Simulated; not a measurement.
# Pb2Ti2O6, r2SCAN +U: a self-consistent calculation at fixed positions

Program: an electronic-structure code (development build), plane waves with its own PAW datasets. The cell matches entry 2107522 of the Crystallography Open Database, at 1.024 times its volume per atom.

## Input

Lengths are in Å, energies in eV and positions fractional. Keys for the starting density, mixing and convergence are left out.

```yaml
crystal:
  lattice:
    - [3.93494744, 0.0, 4.1732031]
    - [0.0, 3.93494744, 0.0]
    - [3.93494744, 0.0, -4.1732031]
  atoms:
    - { symbol: Pb, position: [0.0, 0.0, 0.0] }
    - { symbol: Pb, position: [0.5, 0.0, 0.5] }
    - { symbol: Ti, position: [0.0184, 0.5, 0.4816] }
    - { symbol: Ti, position: [0.5184, 0.5, 0.9816] }
    - { symbol: O, position: [0.305, 0.5, 0.195] }
    - { symbol: O, position: [0.805, 0.5, 0.695] }
    - { symbol: O, position: [0.0545, 0.0, 0.4455] }
    - { symbol: O, position: [0.5545, 0.0, 0.9455] }
    - { symbol: O, position: [0.3045, 0.5, 0.6955] }
    - { symbol: O, position: [0.8045, 0.5, 0.1955] }
kpoints:
  mp_grid: { grid: [3, 5, 3], shift: [0.0, 0.0, 0.0] }
magnetization:
  spin_polarized: true
scf:
  occupations: { method: fermi_dirac, width: 0.0131 }
hamiltonian:
  pseudopotentials: { kind: paw }
  xc: r2scan
  hubbard:
    projectors: all-electron-ortho-atomic
    sites: [{ species: Ti, l: d, u_eff: 2.19 }]
basis:
  ecutwfc: 500
```

## Result

- Free energy: -32268.0351 eV per cell, -3226.8035 eV per atom (its zero depends on the PAW datasets)
- Energy extrapolated to zero smearing: -32268.0351 eV per cell
- Valence electrons: 88
- k-points at the start of the run: 12
- Spin: collinear, with every site's spin moment under 0.01 μB

Electrons near each atom are the smooth valence density's integral over a sphere (radii in Å: Pb 1.40, Ti 1.40, O 0.95). The spheres may overlap, only waves up to 11 Å⁻¹ are summed, and the values aren't ionic charges.

| Atom | Electrons |
|---|---|
| Pb 1 | 11.79 |
| Pb 2 | 11.79 |
| Ti 3 | 11.82 |
| Ti 4 | 11.82 |
| O 5 | 5.73 |
| O 6 | 5.73 |
| O 7 | 5.74 |
| O 8 | 5.74 |
| O 9 | 5.74 |
| O 10 | 5.74 |

Long-wave Fourier components of the smooth valence density, as its integral over the cell times exp(-iG·r), in electrons:

| h k l | d, Å | Re | Im |
|---|---|---|---|
| 1 0 -1 | 4.173 | -5.89 | 10.5 |
| 0 1 0 | 3.935 | -8.59 | 0.00 |
| 1 0 1 | 3.935 | -8.59 | 0.00 |
| 0 0 2 | 2.863 | 20.8 | -2.45 |
| 1 1 -1 | 2.863 | 20.8 | 2.45 |
| 1 -1 -1 | 2.863 | 20.8 | 2.45 |
| 2 0 0 | 2.863 | 20.8 | 2.45 |
| 1 1 1 | 2.782 | 18.5 | 0.00 |
| 1 -1 1 | 2.782 | 18.5 | 0.00 |
| 0 1 2 | 2.315 | 16.9 | 11.5 |
| 0 1 -2 | 2.315 | 16.9 | -11.5 |
| 2 1 0 | 2.315 | 16.9 | -11.5 |
| 2 -1 0 | 2.315 | 16.9 | -11.5 |
| 2 0 -2 | 2.087 | 21.9 | -23.6 |

This state isn't known to be the ground state.
